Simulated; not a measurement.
# SCe2H2, r2SCAN with spin-orbit coupling: a self-consistent calculation at fixed positions

Program: an electronic-structure code (development build), plane waves with its own PAW datasets. The cell is a known structure type with other elements put in, then strained and with its atoms displaced. It was generated, and needn't be a real material.

## Input

Lengths are in Å, energies in eV and positions fractional. Keys for the starting density, mixing and convergence are left out.

```yaml
crystal:
  lattice:
    - [-0.090116, 3.864885, 0.045032]
    - [3.801443, -0.090116, 0.020184]
    - [1.82367, 1.816006, -6.037449]
  atoms:
    - { symbol: S, position: [0.000766, 0.998269, 0.997439] }
    - { symbol: Ce, position: [0.348282, 0.346871, 0.309365] }
    - { symbol: Ce, position: [0.666775, 0.661491, 0.683249] }
    - { symbol: H, position: [0.248585, 0.754105, 0.494946] }
    - { symbol: H, position: [0.751915, 0.255325, 0.498069] }
kpoints:
  mp_grid: { grid: [5, 5, 3], shift: [0.5, 0.0, 0.5] }
magnetization:
  noncollinear: true
  spin_orbit: true
scf:
  occupations: { method: gaussian, width: 0.2986 }
hamiltonian:
  pseudopotentials: { kind: paw_fr }
  xc: r2scan
basis:
  ecutwfc: 500
```

## Result

- Free energy: -14092.0274 eV per cell, -2818.4055 eV per atom (its zero depends on the PAW datasets)
- Energy extrapolated to zero smearing: -14091.7432 eV per cell
- Valence electrons: 32
- k-points at the start of the run: 38
- Spin: spinor wavefunctions, with every site's spin moment under 0.01 μB

Electrons near each atom are the smooth valence density's integral over a sphere (radii in Å: S 1.32, Ce 1.40, H 0.66). The spheres may overlap, only waves up to 11 Å⁻¹ are summed, and the values aren't ionic charges.

| Atom | Electrons |
|---|---|
| S 1 | 5.24 |
| Ce 2 | 9.36 |
| Ce 3 | 9.36 |
| H 4 | 0.75 |
| H 5 | 0.75 |

Long-wave Fourier components of the smooth valence density, as its integral over the cell times exp(-iG·r), in electrons:

| h k l | d, Å | Re | Im |
|---|---|---|---|
| 0 0 1 | 6.069 | -4.06 | -0.13 |
| 1 0 0 | 3.705 | -2.99 | 0.30 |
| 1 0 1 | 3.654 | -3.31 | 0.21 |
| 0 1 0 | 3.637 | -3.07 | 0.21 |
| 0 1 1 | 3.613 | -3.10 | 0.12 |
| 0 0 2 | 3.034 | -2.11 | -0.14 |
| 1 0 -1 | 2.827 | 10.4 | -0.61 |
| 0 1 -1 | 2.785 | 10.1 | -0.40 |
| 1 -1 0 | 2.774 | 8.86 | -0.25 |
| 1 0 2 | 2.760 | 9.92 | 0.06 |
| 0 1 2 | 2.753 | 9.80 | 0.25 |
| 1 1 1 | 2.646 | 7.93 | -0.31 |
| 1 -1 -1 | 2.531 | 0.54 | 0.07 |
| 1 -1 1 | 2.514 | 0.69 | 0.07 |

A later search on this cell and these settings reached a state 105 meV per atom lower, so the state above isn't the ground state. An open f shell has many self-consistent states, and a run often ends in a higher one.
